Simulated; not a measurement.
# Si2LuRh2, r2SCAN: a self-consistent calculation at fixed positions

Program: an electronic-structure code (development build), plane waves with its own PAW datasets. The cell matches entry 1521572 of the Crystallography Open Database, at 1.048 times its volume per atom.

## Input

Lengths are in Å, energies in eV and positions fractional. Keys for the starting density, mixing and convergence are left out.

```yaml
crystal:
  lattice:
    - [-2.03407747, 2.03407747, 4.99250474]
    - [2.03407747, -2.03407747, 4.99250474]
    - [2.03407747, 2.03407747, -4.99250474]
  atoms:
    - { symbol: Si, position: [0.362, 0.362, 0.0] }
    - { symbol: Si, position: [0.638, 0.638, 0.0] }
    - { symbol: Lu, position: [0.0, 0.0, 0.0] }
    - { symbol: Rh, position: [0.75, 0.25, 0.5] }
    - { symbol: Rh, position: [0.25, 0.75, 0.5] }
kpoints:
  mp_grid: { grid: [5, 5, 6], shift: [0.5, 0.5, 0.5] }
magnetization:
  spin_polarized: false
scf:
  occupations: { method: fermi_dirac }
  lower_state_search: "off"
hamiltonian:
  pseudopotentials: { kind: paw }
  xc: r2scan
basis:
  ecutwfc: 500
```

## Result

- Free energy: -28857.6648 eV per cell, -5771.5330 eV per atom (its zero depends on the PAW datasets)
- Energy extrapolated to zero smearing: -28857.6187 eV per cell
- Valence electrons: 67
- k-points at the start of the run: 45
- Spin: not polarised

Electrons near each atom are the smooth valence density's integral over a sphere (radii in Å: Si 1.40, Lu 1.40, Rh 1.40). The spheres may overlap, only waves up to 11 Å⁻¹ are summed, and the values aren't ionic charges.

| Atom | Electrons |
|---|---|
| Si 1 | 3.99 |
| Si 2 | 3.99 |
| Lu 3 | 22.74 |
| Rh 4 | 16.76 |
| Rh 5 | 16.76 |

Long-wave Fourier components of the smooth valence density, as its integral over the cell times exp(-iG·r), in electrons:

| h k l | d, Å | Re | Im |
|---|---|---|---|
| 1 1 -1 | 4.992 | -8.06 | 0.00 |
| 0 1 0 | 3.768 | 16.9 | 0.00 |
| 0 1 -1 | 3.768 | 16.9 | 0.00 |
| 1 0 0 | 3.768 | 16.9 | 0.00 |
| 1 0 -1 | 3.768 | 16.9 | 0.00 |
| 0 0 1 | 2.877 | -2.19 | 0.00 |
| 1 -1 0 | 2.877 | -2.20 | 0.00 |
| 1 2 -1 | 2.576 | 16.6 | 0.00 |
| 1 2 -2 | 2.576 | 16.6 | 0.00 |
| 2 1 -2 | 2.576 | 16.6 | 0.00 |
| 2 1 -1 | 2.576 | 16.6 | 0.00 |
| 2 2 -2 | 2.496 | 31.9 | 0.00 |
| 0 2 -1 | 2.493 | 32.8 | 0.00 |
| 1 1 0 | 2.493 | 32.8 | 0.00 |

This state isn't known to be the ground state.
